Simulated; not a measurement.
# Cu2C2O6, a composed functional: a self-consistent calculation at fixed positions

Program: an electronic-structure code (development build), plane waves with its own PAW datasets. The cell is a known structure type with other elements put in, at an estimated volume. It was generated, and needn't be a real material.

## Input

Lengths are in Å, energies in eV and positions fractional. Keys for the starting density, mixing and convergence are left out.

```yaml
crystal:
  lattice:
    - [4.51215315, 0.0, 0.0]
    - [-2.25607657, 3.90763937, 0.0]
    - [-2.25607657, 1.30254613, 4.89124373]
  atoms:
    - { symbol: Cu, position: [0.0, 0.0, 0.0] }
    - { symbol: Cu, position: [0.5, 0.5, 0.5] }
    - { symbol: C, position: [0.25, 0.75, 0.75] }
    - { symbol: C, position: [0.75, 0.25, 0.25] }
    - { symbol: O, position: [0.5272, 0.75, 0.75] }
    - { symbol: O, position: [0.25, 0.0272, 0.75] }
    - { symbol: O, position: [0.9728, 0.4728, 0.75] }
    - { symbol: O, position: [0.4728, 0.25, 0.25] }
    - { symbol: O, position: [0.75, 0.9728, 0.25] }
    - { symbol: O, position: [0.0272, 0.5272, 0.25] }
kpoints:
  mp_grid: { grid: [5, 5, 4], shift: [0.0, 0.0, 0.0] }
magnetization:
  spin_polarized: false
scf:
  occupations: { method: fermi_dirac, width: 0.019 }
  lower_state_search: "off"
hamiltonian:
  pseudopotentials: { kind: paw }
  xc: { exchange: slater, correlation: none }
basis:
  ecutwfc: 420
```

## Result

- Free energy: -16670.1136 eV per cell, -1667.0114 eV per atom (its zero depends on the PAW datasets)
- Energy extrapolated to zero smearing: -16670.1092 eV per cell
- Valence electrons: 82
- k-points at the start of the run: 33
- Spin: not polarised

Electrons near each atom are the smooth valence density's integral over a sphere (radii in Å: Cu 1.40, C 1.06, O 0.95). The spheres may overlap, only waves up to 11 Å⁻¹ are summed, and the values aren't ionic charges.

| Atom | Electrons |
|---|---|
| Cu 1 | 18.87 |
| Cu 2 | 18.87 |
| C 3 | 6.41 |
| C 4 | 6.41 |
| O 5 | 5.99 |
| O 6 | 5.99 |
| O 7 | 5.99 |
| O 8 | 5.99 |
| O 9 | 5.99 |
| O 10 | 5.99 |

Long-wave Fourier components of the smooth valence density, as the integral over the cell of the density times exp(-iG·r), in electrons:

| h k l | d, Å | Re | Im |
|---|---|---|---|
| 1 0 -1 | 3.449 | 19.7 | 0.00 |
| 0 1 1 | 3.449 | 19.7 | 0.00 |
| 1 -1 0 | 3.449 | 19.7 | 0.00 |
| 1 0 1 | 2.675 | 36.2 | 0.00 |
| 1 -1 -2 | 2.675 | 36.2 | 0.00 |
| 0 1 -1 | 2.675 | 36.2 | 0.00 |
| 0 0 2 | 2.446 | 0.29 | 0.00 |
| 1 1 0 | 2.256 | 18.6 | 0.00 |
| 1 -2 -1 | 2.256 | 18.6 | 0.00 |
| 2 -1 -1 | 2.256 | 18.6 | 0.00 |
| 1 1 1 | 2.049 | 14.3 | 0.00 |
| 2 -1 -2 | 2.049 | 14.3 | 0.00 |
| 1 1 -1 | 2.049 | -14.3 | 0.00 |
| 1 -2 0 | 2.049 | 14.3 | 0.00 |

This state isn't known to be the ground state.
